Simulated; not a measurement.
# Cs2FeF6Na, a composed functional: a self-consistent calculation at fixed positions

Program: an electronic-structure code (development build), plane waves with its own PAW datasets. The cell is a slab in vacuum. It was generated, and needn't be a real material.

## Input

Lengths are in Å, energies in eV and positions fractional. Keys for the starting density, mixing and convergence are left out.

```yaml
crystal:
  lattice:
    - [5.907744, 0.0, 0.0]
    - [3.285395, 5.124784, 0.0]
    - [0.0, 0.0, 21.16424774]
  atoms:
    - { symbol: Cs, position: [0.334657, 0.289327, 0.40894938] }
    - { symbol: Cs, position: [0.961814, 0.965596, 0.53416409] }
    - { symbol: Fe, position: [0.323636, 0.320797, 0.5983793] }
    - { symbol: F, position: [0.269596, 0.847219, 0.4016207] }
    - { symbol: F, position: [0.474835, 0.423428, 0.54338744] }
    - { symbol: F, position: [0.008683, 0.434137, 0.54429101] }
    - { symbol: F, position: [0.872408, 0.76215, 0.41774266] }
    - { symbol: F, position: [0.827556, 0.272881, 0.40787517] }
    - { symbol: F, position: [0.480585, 0.996097, 0.53734642] }
    - { symbol: Na, position: [0.651678, 0.616163, 0.48869781] }
kpoints:
  mp_grid: { grid: [4, 4, 1], shift: [0.0, 0.5, 0.0] }
magnetization:
  spin_polarized: false
scf:
  occupations: { method: methfessel_paxton, width: 0.03 }
  lower_state_search: "off"
hamiltonian:
  pseudopotentials: { kind: paw }
  xc:
    exchange: { pbe: { weight: 1.0, kappa: 0.71, mu: 0.1861 } }
    correlation: pbe
efield:
  axis: 3
  dipole_correction: true
  amplitude: -0.287
basis:
  ecutwfc: 420
```

## Result

- Free energy: -22049.2077 eV per cell, -2204.9208 eV per atom (its zero depends on the PAW datasets)
- Energy extrapolated to zero smearing: -22049.2075 eV per cell
- Valence electrons: 85
- k-points at the start of the run: 8
- Spin: not polarised

Electrons near each atom are the smooth valence density's integral over a sphere (radii in Å: Cs 1.40, Fe 1.40, F 0.96, Na 1.40). The spheres may overlap, only waves up to 11 Å⁻¹ are summed, and the values aren't ionic charges.

| Atom | Electrons |
|---|---|
| Cs 1 | 6.69 |
| Cs 2 | 6.71 |
| Fe 3 | 15.70 |
| F 4 | 6.47 |
| F 5 | 6.72 |
| F 6 | 6.65 |
| F 7 | 6.55 |
| F 8 | 6.51 |
| F 9 | 6.64 |
| Na 10 | 8.41 |

Long-wave Fourier components of the smooth valence density, as the integral over the cell of the density times exp(-iG·r), in electrons:

| h k l | d, Å | Re | Im |
|---|---|---|---|
| 0 0 1 | 21.164 | -75.5 | -0.36 |
| 0 0 2 | 10.582 | 50.9 | -0.69 |
| 0 0 3 | 7.055 | -20.2 | 3.90 |
| 0 0 4 | 5.291 | -6.36 | -8.86 |
| 1 1 0 | 5.259 | -9.97 | 7.33 |
| 0 1 0 | 5.125 | -9.29 | -11.7 |
| 1 1 1 | 5.104 | 1.16 | -12.1 |
| 1 1 -1 | 5.104 | 16.4 | 1.64 |
| 0 1 1 | 4.981 | 17.0 | 4.43 |
| 0 1 -1 | 4.981 | -0.11 | 13.7 |
| 1 0 0 | 4.973 | -7.48 | -7.67 |
| 1 0 1 | 4.842 | 13.7 | -0.53 |
| 1 0 -1 | 4.842 | -0.11 | 10.3 |
| 1 1 2 | 4.710 | 6.66 | 11.0 |

This state isn't known to be the ground state. Spin polarisation was switched off, and a magnetic state may lie much lower.
